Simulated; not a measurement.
# Cm, RPBE: a self-consistent calculation at fixed positions

Program: an electronic-structure code (development build), plane waves with its own PAW datasets. The system is an isolated atom, molecule or cluster in a periodic box.

## Input

Lengths are in Å, energies in eV and positions fractional. Keys for the starting density, mixing and convergence are left out.

```yaml
crystal:
  lattice:
    - [10.920261, 0.0, 0.0]
    - [0.0, 11.130807, 0.0]
    - [0.0, 0.0, 10.504959]
  atoms:
    - { symbol: Cm, position: [0.61139, 0.613685, 0.75695] }
kpoints:
  mp_grid: { grid: [1, 1, 1], shift: [0.0, 0.0, 0.0] }
magnetization:
  spin_polarized: false
scf:
  occupations: { method: fermi_dirac, width: 0.0985 }
  lower_state_search: "off"
hamiltonian:
  pseudopotentials: { kind: paw }
  xc: rpbe
basis:
  ecutwfc: 420
```

## Result

- Free energy: -16208.8029 eV per cell, -16208.8029 eV per atom (its zero depends on the PAW datasets)
- Energy extrapolated to zero smearing: -16208.3317 eV per cell
- Valence electrons: 18
- k-points at the start of the run: 1
- Spin: not polarised

Electrons near each atom are the smooth valence density's integral over a sphere (radii in Å: Cm 1.40). The spheres may overlap, only waves up to 11 Å⁻¹ are summed, and the values aren't ionic charges.

| Atom | Electrons |
|---|---|
| Cm 1 | 15.44 |

Long-wave Fourier components of the smooth valence density, as its integral over the cell times exp(-iG·r), in electrons:

| h k l | d, Å | Re | Im |
|---|---|---|---|
| 0 1 0 | 11.131 | -12.8 | 11.1 |
| 1 0 0 | 10.920 | -12.9 | 10.9 |
| 0 0 1 | 10.505 | 0.73 | 16.8 |
| 1 1 0 | 7.795 | 2.49 | -15.8 |
| 1 -1 0 | 7.795 | 15.9 | 0.23 |
| 0 1 1 | 7.640 | -10.9 | -11.5 |
| 0 1 -1 | 7.640 | 9.87 | 12.4 |
| 1 0 1 | 7.571 | -10.7 | -11.7 |
| 1 0 -1 | 7.571 | 9.67 | 12.6 |
| 1 1 1 | 6.260 | 15.0 | 1.70 |
| 1 1 -1 | 6.260 | -14.8 | -2.99 |
| 1 -1 1 | 6.260 | 0.44 | 15.0 |
| 1 -1 -1 | 6.260 | 0.87 | -15.0 |
| 0 2 0 | 5.565 | 2.05 | -14.3 |

This state isn't known to be the ground state.
